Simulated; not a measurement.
# Br2Ni2Cu7, r2SCAN: a self-consistent calculation at fixed positions

Program: an electronic-structure code (development build), plane waves with its own PAW datasets. The cell is a known structure type with other elements put in, at an estimated volume. It was generated, and needn't be a real material.

## Input

Lengths are in Å, energies in eV and positions fractional. Keys for the starting density, mixing and convergence are left out.

```yaml
crystal:
  lattice:
    - [-1.694961, 6.699202, 4.163799]
    - [3.389923, 0.0, 0.0]
    - [1.694961, 6.699202, -4.163799]
  atoms:
    - { symbol: Br, position: [0.3389, 0.3389, 0.6611] }
    - { symbol: Ni, position: [0.3048, 0.0684, 0.168] }
    - { symbol: Ni, position: [0.832, 0.0684, 0.6952] }
    - { symbol: Br, position: [0.7335, 0.2335, 0.2665] }
    - { symbol: Cu, position: [0.0855, 0.7312, 0.6231] }
    - { symbol: Cu, position: [0.3769, 0.7312, 0.9145] }
    - { symbol: Cu, position: [0.0, 0.0, 0.0] }
    - { symbol: Cu, position: [0.716, 0.5823, 0.5514] }
    - { symbol: Cu, position: [0.4486, 0.5823, 0.284] }
    - { symbol: Cu, position: [0.6907, 0.376, 0.9387] }
    - { symbol: Cu, position: [0.0613, 0.376, 0.3093] }
kpoints:
  mp_grid: { grid: [3, 6, 3], shift: [0.0, 0.5, 0.0] }
magnetization:
  spin_polarized: false
scf:
  occupations: { method: gaussian, width: 0.0177 }
  lower_state_search: "off"
hamiltonian:
  pseudopotentials: { kind: paw }
  xc: r2scan
basis:
  ecutwfc: 500
```

## Result

- Free energy: -63689.1681 eV per cell, -5789.9244 eV per atom (its zero depends on the PAW datasets)
- Energy extrapolated to zero smearing: -63689.1677 eV per cell
- Valence electrons: 183
- k-points at the start of the run: 18
- Spin: not polarised

Electrons near each atom are the smooth valence density's integral over a sphere (radii in Å: Br 1.40, Ni 1.38, Cu 1.40). The spheres may overlap, only waves up to 11 Å⁻¹ are summed, and the values aren't ionic charges.

| Atom | Electrons |
|---|---|
| Br 1 | 6.18 |
| Ni 2 | 17.55 |
| Ni 3 | 17.55 |
| Br 4 | 6.12 |
| Cu 5 | 18.20 |
| Cu 6 | 18.20 |
| Cu 7 | 17.98 |
| Cu 8 | 18.26 |
| Cu 9 | 18.26 |
| Cu 10 | 18.29 |
| Cu 11 | 18.29 |

Long-wave Fourier components of the smooth valence density, as its integral over the cell times exp(-iG·r), in electrons:

| h k l | d, Å | Re | Im |
|---|---|---|---|
| 0 0 1 | 7.073 | 8.72 | 0.27 |
| 1 0 0 | 7.073 | 8.72 | -0.27 |
| 1 0 1 | 6.699 | -41.7 | 0.00 |
| 1 0 -1 | 4.164 | 15.7 | -23.5 |
| 1 0 2 | 3.936 | 4.16 | 0.86 |
| 2 0 1 | 3.936 | 4.16 | -0.86 |
| 0 0 2 | 3.536 | -2.70 | -7.85 |
| 2 0 0 | 3.536 | -2.70 | 7.85 |
| 2 0 2 | 3.350 | -8.72 | 0.00 |
| 0 1 1 | 3.286 | 7.35 | 0.00 |
| 1 -1 0 | 3.286 | 7.35 | 0.00 |
| 0 1 0 | 3.140 | -11.7 | 6.14 |
| 1 -1 -1 | 3.140 | -11.7 | 6.14 |
| 1 1 1 | 2.843 | 6.95 | 11.1 |

This state isn't known to be the ground state.
